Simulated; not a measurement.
# C4NH7, r2SCAN: a self-consistent calculation at fixed positions

Program: an electronic-structure code (development build), plane waves with its own PAW datasets. The system is an isolated atom, molecule or cluster in a periodic box.

## Input

Lengths are in Å, energies in eV and positions fractional. Keys for the starting density, mixing and convergence are left out.

```yaml
crystal:
  lattice:
    - [12.625707, 0.0, 0.0]
    - [0.0, 11.885802, 0.0]
    - [0.0, 0.0, 12.192612]
  atoms:
    - { symbol: C, position: [0.398058541, 0.583561443, 0.409468572] }
    - { symbol: "N", position: [0.430144974, 0.514180065, 0.498273941] }
    - { symbol: C, position: [0.472784951, 0.579248336, 0.58276129] }
    - { symbol: C, position: [0.522865069, 0.448061851, 0.450250904] }
    - { symbol: C, position: [0.594162063, 0.398777947, 0.414492186] }
    - { symbol: H, position: [0.334217018, 0.643604686, 0.447017794] }
    - { symbol: H, position: [0.371418896, 0.538683727, 0.346088787] }
    - { symbol: H, position: [0.465633701, 0.644977572, 0.390029522] }
    - { symbol: H, position: [0.525128549, 0.632419967, 0.557078426] }
    - { symbol: H, position: [0.409851995, 0.621795869, 0.627015246] }
    - { symbol: H, position: [0.503062765, 0.52557737, 0.653911213] }
    - { symbol: H, position: [0.665782982, 0.355022428, 0.380787201] }
kpoints:
  mp_grid: { grid: [1, 1, 1], shift: [0.0, 0.0, 0.0] }
magnetization:
  spin_polarized: false
scf:
  occupations: { method: fermi_dirac }
  lower_state_search: "off"
hamiltonian:
  pseudopotentials: { kind: paw }
  xc: r2scan
basis:
  ecutwfc: 500
```

## Result

- Free energy: -1499.8221 eV per cell, -124.9852 eV per atom (its zero depends on the PAW datasets)
- Energy extrapolated to zero smearing: -1499.8221 eV per cell
- Valence electrons: 28
- k-points at the start of the run: 1
- Spin: not polarised

Electrons near each atom are the smooth valence density's integral over a sphere (radii in Å: C 1.06, N 1.02, H 0.66). The spheres may overlap, only waves up to 11 Å⁻¹ are summed, and the values aren't ionic charges.

| Atom | Electrons |
|---|---|
| C 1 | 4.78 |
| N 2 | 5.54 |
| C 3 | 4.96 |
| C 4 | 4.63 |
| C 5 | 4.61 |
| H 6 | 0.80 |
| H 7 | 1.01 |
| H 8 | 0.83 |
| H 9 | 1.06 |
| H 10 | 0.89 |
| H 11 | 0.82 |
| H 12 | 0.79 |

Long-wave Fourier components of the smooth valence density, as its integral over the cell times exp(-iG·r), in electrons:

| h k l | d, Å | Re | Im |
|---|---|---|---|
| 1 0 0 | 12.626 | -23.8 | -3.61 |
| 0 0 1 | 12.193 | -23.6 | -3.94 |
| 0 1 0 | 11.886 | -23.4 | 3.12 |
| 1 0 1 | 8.771 | 20.4 | 5.64 |
| 1 0 -1 | 8.771 | 20.0 | 0.56 |
| 1 1 0 | 8.654 | 24.8 | 0.57 |
| 1 -1 0 | 8.654 | 15.3 | 6.12 |
| 0 1 1 | 8.511 | 18.1 | 0.56 |
| 0 1 -1 | 8.511 | 21.6 | -5.48 |
| 1 1 1 | 7.057 | -19.3 | -4.37 |
| 1 1 -1 | 7.057 | -22.5 | 2.94 |
| 1 -1 1 | 7.057 | -14.8 | -5.24 |
| 1 -1 -1 | 7.057 | -11.6 | -4.79 |
| 2 0 0 | 6.313 | 14.1 | 5.53 |

This state isn't known to be the ground state.
